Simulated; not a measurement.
# Tb2Ti4Si2C2, PBE +U: a self-consistent calculation at fixed positions

Program: an electronic-structure code (development build), plane waves with its own PAW datasets. The cell is a known structure type with other elements put in, at an estimated volume. It was generated, and needn't be a real material.

## Input

Lengths are in Å, energies in eV and positions fractional. Keys for the starting density, mixing and convergence are left out.

```yaml
crystal:
  lattice:
    - [3.84977325, 0.0, 0.0]
    - [1.92488713, -5.56307372, 0.0]
    - [0.0, 0.0, -7.19395074]
  atoms:
    - { symbol: Tb, position: [0.04809, 0.90382, 0.75] }
    - { symbol: Tb, position: [0.95191, 0.09618, 0.25] }
    - { symbol: Ti, position: [0.66488, 0.67024, 0.44238] }
    - { symbol: Ti, position: [0.33512, 0.32976, 0.94238] }
    - { symbol: Ti, position: [0.33512, 0.32976, 0.55762] }
    - { symbol: Ti, position: [0.66488, 0.67024, 0.05762] }
    - { symbol: Si, position: [0.76927, 0.46146, 0.75] }
    - { symbol: Si, position: [0.23073, 0.53854, 0.25] }
    - { symbol: C, position: [0.5, 0.0, 0.0] }
    - { symbol: C, position: [0.5, 0.0, 0.5] }
kpoints:
  mp_grid: { grid: [5, 3, 3], shift: [0.0, 0.0, 0.0] }
magnetization:
  spin_polarized: true
scf:
  occupations: { method: fermi_dirac }
hamiltonian:
  pseudopotentials: { kind: paw }
  xc: pbe
  hubbard:
    projectors: all-electron-ortho-atomic
    sites:
      - { species: Tb, l: f, u: 8.05, j: 0.86 }
      - { species: Ti, l: d, u: 2.03, j: 0.54 }
basis:
  ecutwfc: 420
```

## Result

- Free energy: -31656.2735 eV per cell, -3165.6274 eV per atom (its zero depends on the PAW datasets)
- Energy extrapolated to zero smearing: -31656.1587 eV per cell
- Valence electrons: 102
- k-points at the start of the run: 16
- Spin: collinear
- Total spin moment of the cell: about 15.5 μB

Electrons near each atom are the smooth valence density's integral over a sphere (radii in Å: Tb 1.40, Ti 1.40, Si 1.40, C 1.06). The spheres may overlap, only waves up to 11 Å⁻¹ are summed, and the values aren't ionic charges. The spin moments are the program's own, from other spheres that don't overlap.

| Atom | Electrons | Spin moment, μB |
|---|---|---|
| Tb 1 | 16.74 | 6.05 |
| Tb 2 | 16.74 | 6.05 |
| Ti 3 | 11.54 | 0.36 |
| Ti 4 | 11.54 | 0.36 |
| Ti 5 | 11.54 | 0.36 |
| Ti 6 | 11.54 | 0.36 |
| Si 7 | 3.92 | -0.02 |
| Si 8 | 3.92 | -0.02 |
| C 9 | 3.98 | -0.06 |
| C 10 | 3.98 | -0.06 |

Long-wave Fourier components of the smooth valence density, as its integral over the cell times exp(-iG·r), in electrons:

| h k l | d, Å | Re | Im |
|---|---|---|---|
| 0 1 0 | 5.563 | 8.18 | 0.00 |
| 0 1 1 | 4.401 | -3.85 | 0.00 |
| 0 1 -1 | 4.401 | 3.85 | 0.00 |
| 1 0 0 | 3.638 | 2.51 | 0.00 |
| 1 1 0 | 3.638 | 2.51 | 0.00 |
| 0 0 2 | 3.597 | 1.16 | 0.00 |
| 1 0 1 | 3.247 | 13.9 | 0.00 |
| 1 0 -1 | 3.247 | -13.9 | 0.00 |
| 1 1 1 | 3.247 | -13.9 | 0.00 |
| 1 1 -1 | 3.247 | 13.9 | 0.00 |
| 0 1 2 | 3.021 | -22.3 | 0.00 |
| 0 1 -2 | 3.021 | -22.3 | 0.00 |
| 0 2 0 | 2.781 | -0.85 | 0.00 |
| 1 2 0 | 2.671 | 34.4 | 0.00 |

This state isn't known to be the ground state. An open f shell has many self-consistent states, and a run often ends in a higher one.
